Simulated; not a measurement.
# Fe2O6Bi2, PBE +U: a self-consistent calculation at fixed positions

Program: an electronic-structure code (development build), plane waves with its own PAW datasets. The cell matches entry 1531017 of the Crystallography Open Database, at 1.048 times its volume per atom.

## Input

Lengths are in Å, energies in eV and positions fractional. Keys for the starting density, mixing and convergence are left out.

```yaml
crystal:
  lattice:
    - [4.04233865, 4.01421205, 0.0]
    - [0.05605006, 4.04204408, 4.01412063]
    - [4.04233865, 0.02783203, 4.01412063]
  atoms:
    - { symbol: Fe, position: [0.25, 0.25, 0.25] }
    - { symbol: Fe, position: [0.75, 0.75, 0.75] }
    - { symbol: O, position: [0.0, 0.5, 0.0] }
    - { symbol: O, position: [0.5, 0.0, 0.5] }
    - { symbol: O, position: [0.0, 0.0, 0.5] }
    - { symbol: O, position: [0.5, 0.5, 0.0] }
    - { symbol: O, position: [0.0, 0.5, 0.5] }
    - { symbol: O, position: [0.5, 0.0, 0.0] }
    - { symbol: Bi, position: [0.0, 0.0, 0.0] }
    - { symbol: Bi, position: [0.5, 0.5, 0.5] }
kpoints:
  mp_grid: { grid: [4, 4, 4], shift: [0.0, 0.0, 0.0] }
magnetization:
  spin_polarized: true
scf:
  occupations: { method: fermi_dirac }
hamiltonian:
  pseudopotentials: { kind: paw }
  xc: pbe
  hubbard:
    projectors: all-electron-ortho-atomic
    sites: [{ species: Fe, l: d, u_eff: 1.61 }]
basis:
  ecutwfc: 420
```

## Result

- Free energy: -37152.2528 eV per cell, -3715.2253 eV per atom (its zero depends on the PAW datasets)
- Energy extrapolated to zero smearing: -37152.2389 eV per cell
- Valence electrons: 98
- k-points at the start of the run: 36 (the crystal's symmetry wasn't imposed)
- Spin: collinear
- Total spin moment of the cell: about 0.0 μB

Electrons near each atom are the smooth valence density's integral over a sphere (radii in Å: Fe 1.40, O 0.95, Bi 1.40). The spheres may overlap, only waves up to 11 Å⁻¹ are summed, and the values aren't ionic charges. The spin moments are the program's own, from other spheres that don't overlap.

| Atom | Electrons | Spin moment, μB |
|---|---|---|
| Fe 1 | 15.92 | -3.71 |
| Fe 2 | 15.92 | 3.71 |
| O 3 | 5.61 | 0.00 |
| O 4 | 5.61 | 0.00 |
| O 5 | 5.61 | 0.00 |
| O 6 | 5.61 | 0.00 |
| O 7 | 5.61 | 0.00 |
| O 8 | 5.61 | 0.00 |
| Bi 9 | 12.30 | 0.00 |
| Bi 10 | 12.30 | 0.00 |

Long-wave Fourier components of the smooth valence density, as its integral over the cell times exp(-iG·r), in electrons:

| h k l | d, Å | Re | Im |
|---|---|---|---|
| 0 1 1 | 4.014 | -16.1 | 0.00 |
| 1 0 1 | 4.014 | -16.1 | 0.00 |
| 1 1 0 | 4.014 | -16.1 | 0.00 |
| 1 1 2 | 2.848 | 27.8 | 0.00 |
| 1 2 1 | 2.848 | 27.8 | 0.00 |
| 2 1 1 | 2.848 | 27.8 | 0.00 |
| 1 -1 0 | 2.829 | 27.6 | 0.00 |
| 0 1 -1 | 2.829 | 27.6 | 0.00 |
| 1 0 -1 | 2.829 | 27.6 | 0.00 |
| 2 2 2 | 2.334 | 14.2 | 0.00 |
| 0 2 0 | 2.312 | 14.0 | 0.00 |
| 2 0 0 | 2.312 | 14.0 | 0.00 |
| 0 0 2 | 2.312 | 14.0 | 0.00 |
| 0 2 2 | 2.007 | 43.8 | 0.00 |

This state isn't known to be the ground state.
